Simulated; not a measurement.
# P8W4, LDA: a self-consistent calculation at fixed positions

Program: an electronic-structure code (development build), plane waves with its own PAW datasets. The cell is a slab in vacuum. It was generated, and needn't be a real material.

## Input

Lengths are in Å, energies in eV and positions fractional. Keys for the starting density, mixing and convergence are left out.

```yaml
crystal:
  lattice:
    - [3.067733, 0.0, 0.0]
    - [1.543586, 5.3818, 0.0]
    - [0.0, 0.0, 23.92945326]
  atoms:
    - { symbol: P, position: [0.45777, 0.118397, 0.31167242] }
    - { symbol: P, position: [0.49363, 0.123066, 0.51963039] }
    - { symbol: P, position: [0.541411, 0.823156, 0.41137824] }
    - { symbol: P, position: [0.598367, 0.832424, 0.61374055] }
    - { symbol: P, position: [0.305495, 0.385551, 0.37078231] }
    - { symbol: P, position: [0.363003, 0.335635, 0.57732152] }
    - { symbol: P, position: [0.761776, 0.566854, 0.47437536] }
    - { symbol: P, position: [0.740706, 0.547999, 0.68832758] }
    - { symbol: W, position: [0.105513, 0.800374, 0.32911302] }
    - { symbol: W, position: [0.143477, 0.756382, 0.53828116] }
    - { symbol: W, position: [0.939872, 0.15985, 0.42967769] }
    - { symbol: W, position: [0.914328, 0.121612, 0.64380642] }
kpoints:
  mp_grid: { grid: [6, 4, 1], shift: [0.5, 0.0, 0.0] }
magnetization:
  spin_polarized: false
scf:
  occupations: { method: fermi_dirac }
hamiltonian:
  pseudopotentials: { kind: paw }
  xc: lda
basis:
  ecutwfc: 420
```

## Result

- Free energy: -46323.6747 eV per cell, -3860.3062 eV per atom (its zero depends on the PAW datasets)
- Energy extrapolated to zero smearing: -46323.5648 eV per cell
- Valence electrons: 96
- k-points at the start of the run: 12
- Spin: not polarised

Electrons near each atom are the smooth valence density's integral over a sphere (radii in Å: P 1.39, W 1.40). The spheres may overlap, only waves up to 11 Å⁻¹ are summed, and the values aren't ionic charges.

| Atom | Electrons |
|---|---|
| P 1 | 5.11 |
| P 2 | 5.48 |
| P 3 | 5.42 |
| P 4 | 5.47 |
| P 5 | 5.27 |
| P 6 | 5.52 |
| P 7 | 5.28 |
| P 8 | 4.24 |
| W 9 | 12.75 |
| W 10 | 12.99 |
| W 11 | 12.92 |
| W 12 | 12.76 |

Long-wave Fourier components of the smooth valence density, as its integral over the cell times exp(-iG·r), in electrons:

| h k l | d, Å | Re | Im |
|---|---|---|---|
| 0 0 1 | 23.930 | -70.2 | -4.73 |
| 0 0 2 | 11.965 | 17.3 | 3.09 |
| 0 0 3 | 7.976 | 17.1 | 2.72 |
| 0 0 4 | 5.982 | -15.5 | -5.09 |
| 0 1 0 | 5.382 | 15.4 | 3.10 |
| 0 1 1 | 5.251 | -5.37 | -4.40 |
| 0 1 -1 | 5.251 | -16.0 | 0.85 |
| 0 1 2 | 4.908 | -2.13 | 0.75 |
| 0 1 -2 | 4.908 | 2.91 | -0.45 |
| 0 0 5 | 4.786 | -2.23 | 1.30 |
| 0 1 3 | 4.461 | -0.96 | 0.39 |
| 0 1 -3 | 4.461 | 15.9 | -4.50 |
| 0 1 4 | 4.001 | 11.0 | 7.23 |
| 0 1 -4 | 4.001 | -26.9 | 7.29 |

This state isn't known to be the ground state.
